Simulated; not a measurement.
# Pd2Ga4Tm2, a composed functional: a self-consistent calculation at fixed positions

Program: an electronic-structure code (development build), plane waves with its own PAW datasets. The cell is disordered. It was generated, and needn't be a real material.

## Input

Lengths are in Å, energies in eV and positions fractional. Keys for the starting density, mixing and convergence are left out.

```yaml
crystal:
  lattice:
    - [5.006659, 0.564314, -0.950879]
    - [-0.382574, 4.426645, -0.245095]
    - [0.610724, 0.496159, 6.61585]
  atoms:
    - { symbol: Pd, position: [0.624054, 0.136103, 0.551822] }
    - { symbol: Pd, position: [0.344623, 0.550095, 0.133395] }
    - { symbol: Ga, position: [0.123562, 0.060034, 0.15294] }
    - { symbol: Ga, position: [0.398516, 0.650917, 0.535236] }
    - { symbol: Ga, position: [0.816372, 0.742498, 0.813478] }
    - { symbol: Ga, position: [0.643054, 0.132846, 0.019364] }
    - { symbol: Tm, position: [0.880183, 0.621901, 0.364976] }
    - { symbol: Tm, position: [0.143041, 0.222552, 0.748392] }
kpoints:
  mp_grid: { grid: [4, 4, 3], shift: [0.0, 0.5, 0.5] }
magnetization:
  spin_polarized: false
scf:
  occupations: { method: fermi_dirac }
  lower_state_search: "off"
hamiltonian:
  pseudopotentials: { kind: paw }
  xc: { exchange: { b88: 0.63, rpbe: 0.37 }, correlation: lda }
basis:
  ecutwfc: 420
```

## Result

- Free energy: -55416.3005 eV per cell, -6927.0376 eV per atom (its zero depends on the PAW datasets)
- Energy extrapolated to zero smearing: -55415.9350 eV per cell
- Valence electrons: 134
- k-points at the start of the run: 24
- Spin: not polarised

Electrons near each atom are the smooth valence density's integral over a sphere (radii in Å: Pd 1.40, Ga 1.40, Tm 1.40). The spheres may overlap, only waves up to 11 Å⁻¹ are summed, and the values aren't ionic charges.

| Atom | Electrons |
|---|---|
| Pd 1 | 17.51 |
| Pd 2 | 17.46 |
| Ga 3 | 12.24 |
| Ga 4 | 12.30 |
| Ga 5 | 12.18 |
| Ga 6 | 12.13 |
| Tm 7 | 21.05 |
| Tm 8 | 21.05 |

Long-wave Fourier components of the smooth valence density, as its integral over the cell times exp(-iG·r), in electrons:

| h k l | d, Å | Re | Im |
|---|---|---|---|
| 0 0 1 | 6.637 | -6.98 | 0.66 |
| 1 0 0 | 5.105 | 3.65 | 0.59 |
| 0 1 0 | 4.447 | -4.25 | -4.42 |
| 1 0 -1 | 4.228 | 3.77 | -12.7 |
| 1 0 1 | 3.886 | 2.24 | -10.6 |
| 0 1 1 | 3.719 | 26.9 | 5.46 |
| 0 1 -1 | 3.669 | -8.62 | -23.6 |
| 1 1 0 | 3.416 | -11.5 | 9.66 |
| 0 0 2 | 3.318 | -2.13 | -12.5 |
| 1 -1 0 | 3.293 | 12.3 | 4.63 |
| 1 1 -1 | 3.097 | 2.51 | 16.5 |
| 1 -1 -1 | 3.032 | 24.7 | -3.16 |
| 1 1 1 | 2.981 | 13.2 | -12.6 |
| 1 0 -2 | 2.900 | -5.90 | -6.70 |

This state isn't known to be the ground state.
